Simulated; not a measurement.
# Hg2Cl8PtCs2, a composed functional: a self-consistent calculation at fixed positions

Program: an electronic-structure code (development build), plane waves with its own PAW datasets. The cell is a known structure type with other elements put in, then strained and with its atoms displaced. It was generated, and needn't be a real material.

## Input

Lengths are in Å, energies in eV and positions fractional. Keys for the starting density, mixing and convergence are left out.

```yaml
crystal:
  lattice:
    - [5.722955, 3.66489, -0.130564]
    - [5.697706, -3.622498, -0.146067]
    - [3.572303, -0.008586, -9.642619]
  atoms:
    - { symbol: Hg, position: [0.138315, 0.127231, 0.600087] }
    - { symbol: Hg, position: [0.867294, 0.869186, 0.397442] }
    - { symbol: Cl, position: [0.918356, 0.920148, 0.691124] }
    - { symbol: Cl, position: [0.080725, 0.081422, 0.309801] }
    - { symbol: Cl, position: [0.892519, 0.364976, 0.869585] }
    - { symbol: Cl, position: [0.633542, 0.103635, 0.128878] }
    - { symbol: Cl, position: [0.100653, 0.633025, 0.137808] }
    - { symbol: Cl, position: [0.365918, 0.894949, 0.867442] }
    - { symbol: Pt, position: [0.001055, 0.00206, 0.001915] }
    - { symbol: Cs, position: [0.374077, 0.375311, 0.829575] }
    - { symbol: Cs, position: [0.62904, 0.617445, 0.168639] }
    - { symbol: Cl, position: [0.348568, 0.347741, 0.49924] }
    - { symbol: Cl, position: [0.656829, 0.654824, 0.499213] }
kpoints:
  mp_grid: { grid: [3, 3, 2], shift: [0.5, 0.5, 0.5] }
magnetization:
  spin_polarized: false
scf:
  occupations: { method: fermi_dirac }
  lower_state_search: "off"
hamiltonian:
  pseudopotentials: { kind: paw }
  xc: { exchange: { pbe: 0.11, slater: 0.89 }, correlation: pbesol }
basis:
  ecutwfc: 420
```

## Result

- Free energy: -58427.1985 eV per cell, -4494.3999 eV per atom (its zero depends on the PAW datasets)
- Energy extrapolated to zero smearing: -58427.1984 eV per cell
- Valence electrons: 132
- k-points at the start of the run: 9
- Spin: not polarised

Electrons near each atom are the smooth valence density's integral over a sphere (radii in Å: Hg 1.40, Cl 1.28, Pt 1.40, Cs 1.40). The spheres may overlap, only waves up to 11 Å⁻¹ are summed, and the values aren't ionic charges.

| Atom | Electrons |
|---|---|
| Hg 1 | 18.61 |
| Hg 2 | 18.65 |
| Cl 3 | 6.17 |
| Cl 4 | 6.18 |
| Cl 5 | 6.19 |
| Cl 6 | 6.17 |
| Cl 7 | 6.17 |
| Cl 8 | 6.17 |
| Pt 9 | 17.00 |
| Cs 10 | 6.66 |
| Cs 11 | 6.66 |
| Cl 12 | 6.17 |
| Cl 13 | 6.19 |

Long-wave Fourier components of the smooth valence density, as its integral over the cell times exp(-iG·r), in electrons:

| h k l | d, Å | Re | Im |
|---|---|---|---|
| 0 0 1 | 9.553 | -5.84 | -0.55 |
| 1 0 0 | 6.031 | 34.6 | -0.09 |
| 0 1 0 | 5.984 | 35.2 | -0.15 |
| 1 0 1 | 5.654 | 15.8 | -0.34 |
| 0 1 1 | 5.639 | 14.4 | -0.32 |
| 1 1 1 | 5.601 | 35.8 | -0.51 |
| 1 1 0 | 5.306 | 12.4 | -0.21 |
| 0 0 2 | 4.777 | 18.9 | -0.08 |
| 1 0 -1 | 4.682 | -20.5 | 1.48 |
| 0 1 -1 | 4.647 | -20.5 | -0.77 |
| 1 1 2 | 4.466 | -7.01 | -0.96 |
| 0 1 2 | 4.192 | 0.98 | -1.06 |
| 1 0 2 | 4.189 | -0.49 | 0.05 |
| 1 1 -1 | 4.047 | 0.24 | -0.27 |

This state isn't known to be the ground state.
